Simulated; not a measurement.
# CsCaMo3, HSE06: a self-consistent calculation at fixed positions

Program: an electronic-structure code (development build), plane waves with its own PAW datasets. The cell is a known structure type with other elements put in, at an estimated volume. It was generated, and needn't be a real material.

## Input

Lengths are in Å, energies in eV and positions fractional. Keys for the starting density, mixing and convergence are left out.

```yaml
crystal:
  lattice:
    - [5.032555, 0.0, 0.0]
    - [0.0, 5.032555, 0.0]
    - [0.0, 0.0, 5.032555]
  atoms:
    - { symbol: Cs, position: [0.0, 0.0, 0.0] }
    - { symbol: Ca, position: [0.5, 0.5, 0.5] }
    - { symbol: Mo, position: [0.0, 0.5, 0.5] }
    - { symbol: Mo, position: [0.5, 0.0, 0.5] }
    - { symbol: Mo, position: [0.5, 0.5, 0.0] }
kpoints:
  mp_grid: { grid: [2, 2, 2], shift: [0, 0, 0] }
magnetization:
  spin_polarized: false
scf:
  occupations: { method: fermi_dirac }
hamiltonian:
  pseudopotentials: { kind: paw }
  xc: hse06
basis:
  ecutwfc: 420
```

## Result

The hybrid ran on the mesh above. Its free energy and density were then corrected to a 4×4×4 mesh, by adding the change that a PBE run showed between the two meshes.

- Free energy: -22349.6114 eV per cell, -4469.9223 eV per atom (its zero depends on the PAW datasets)
- Valence electrons: 61
- k-points at the start of the run: 4
- Spin: not polarised

Electrons near each atom are the smooth valence density's integral over a sphere (radii in Å: Cs 1.40, Ca 1.40, Mo 1.40). The spheres may overlap, only waves up to 11 Å⁻¹ are summed, and the values aren't ionic charges.

| Atom | Electrons |
|---|---|
| Cs 1 | 6.71 |
| Ca 2 | 9.59 |
| Mo 3 | 12.32 |
| Mo 4 | 12.32 |
| Mo 5 | 12.32 |

Long-wave Fourier components of the smooth valence density, as its integral over the cell times exp(-iG·r), in electrons:

| h k l | d, Å | Re | Im |
|---|---|---|---|
| 0 0 1 | 5.033 | -13.2 | 0.00 |
| 0 1 0 | 5.033 | -13.2 | 0.00 |
| 1 0 0 | 5.033 | -13.2 | 0.00 |
| 0 1 1 | 3.559 | 1.58 | 0.00 |
| 0 1 -1 | 3.559 | 1.58 | 0.00 |
| 1 0 1 | 3.559 | 1.58 | 0.00 |
| 1 0 -1 | 3.559 | 1.58 | 0.00 |
| 1 1 0 | 3.559 | 1.58 | 0.00 |
| 1 -1 0 | 3.559 | 1.58 | 0.00 |
| 1 1 1 | 2.905 | 19.2 | 0.00 |
| 1 1 -1 | 2.905 | 19.2 | 0.00 |
| 1 -1 1 | 2.905 | 19.2 | 0.00 |
| 1 -1 -1 | 2.905 | 19.2 | 0.00 |
| 0 0 2 | 2.516 | 25.5 | 0.00 |

This state isn't known to be the ground state.
